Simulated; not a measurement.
# Yb4Mg2S8, r2SCAN: a self-consistent calculation at fixed positions

Program: an electronic-structure code (development build), plane waves with its own PAW datasets. The cell is a slab in vacuum. It was generated, and needn't be a real material.

## Input

Lengths are in Å, energies in eV and positions fractional. Keys for the starting density, mixing and convergence are left out.

```yaml
crystal:
  lattice:
    - [7.792916, 0.0, 0.0]
    - [4.070968, -6.839844, 0.0]
    - [0.0, 0.0, 22.00949648]
  atoms:
    - { symbol: Yb, position: [0.941215, 0.831981, 0.61175149] }
    - { symbol: Yb, position: [0.755612, 0.726731, 0.46310943] }
    - { symbol: Yb, position: [0.458404, 0.846808, 0.61380307] }
    - { symbol: Yb, position: [0.932489, 0.347567, 0.61300759] }
    - { symbol: Mg, position: [0.124724, 0.043994, 0.42425236] }
    - { symbol: Mg, position: [0.457771, 0.361088, 0.5038568] }
    - { symbol: S, position: [0.582718, 0.554796, 0.54746969] }
    - { symbol: S, position: [0.120961, 0.036486, 0.53703613] }
    - { symbol: S, position: [0.101251, 0.564509, 0.54072106] }
    - { symbol: S, position: [0.926976, 0.42066, 0.39188902] }
    - { symbol: S, position: [0.420786, 0.428811, 0.38619693] }
    - { symbol: S, position: [0.926619, 0.880743, 0.39528896] }
    - { symbol: S, position: [0.628405, 0.024055, 0.54349158] }
    - { symbol: S, position: [0.442274, 0.900122, 0.40178473] }
kpoints:
  mp_grid: { grid: [3, 3, 1], shift: [0.0, 0.0, 0.0] }
magnetization:
  spin_polarized: false
scf:
  occupations: { method: fermi_dirac, width: 0.1166 }
  lower_state_search: standard
hamiltonian:
  pseudopotentials: { kind: paw }
  xc: r2scan
efield:
  axis: 3
  dipole_correction: true
  amplitude: 0.239
basis:
  ecutwfc: 500
```

## Result

- Free energy: -66333.2660 eV per cell, -4738.0904 eV per atom (its zero depends on the PAW datasets)
- Energy extrapolated to zero smearing: -66332.7398 eV per cell
- Valence electrons: 164
- k-points at the start of the run: 5
- Spin: not polarised

Electrons near each atom are the smooth valence density's integral over a sphere (radii in Å: Yb 1.40, Mg 1.40, S 1.32). The spheres may overlap, only waves up to 11 Å⁻¹ are summed, and the values aren't ionic charges.

| Atom | Electrons |
|---|---|
| Yb 1 | 22.12 |
| Yb 2 | 22.03 |
| Yb 3 | 22.05 |
| Yb 4 | 21.95 |
| Mg 5 | 9.10 |
| Mg 6 | 8.92 |
| S 7 | 5.45 |
| S 8 | 5.30 |
| S 9 | 5.41 |
| S 10 | 5.06 |
| S 11 | 4.84 |
| S 12 | 5.06 |
| S 13 | 5.43 |
| S 14 | 5.28 |

Long-wave Fourier components of the smooth valence density, as its integral over the cell times exp(-iG·r), in electrons:

| h k l | d, Å | Re | Im |
|---|---|---|---|
| 0 0 1 | 22.009 | -137 | 27.8 |
| 0 0 2 | 11.005 | 71.4 | -40.0 |
| 0 0 3 | 7.337 | 1.22 | 30.1 |
| 1 1 0 | 6.845 | -22.3 | -21.5 |
| 0 1 0 | 6.840 | 9.62 | 35.1 |
| 1 0 0 | 6.697 | 17.2 | 24.2 |
| 1 1 1 | 6.536 | 29.2 | 13.8 |
| 1 1 -1 | 6.536 | 10.5 | 17.5 |
| 0 1 1 | 6.532 | -14.8 | -25.1 |
| 0 1 -1 | 6.532 | 1.11 | -34.1 |
| 1 0 1 | 6.407 | -17.1 | -12.8 |
| 1 0 -1 | 6.407 | -7.04 | -29.8 |
| 1 1 2 | 5.812 | -26.0 | -0.46 |
| 1 1 -2 | 5.812 | -1.69 | -2.01 |

This state isn't known to be the ground state.
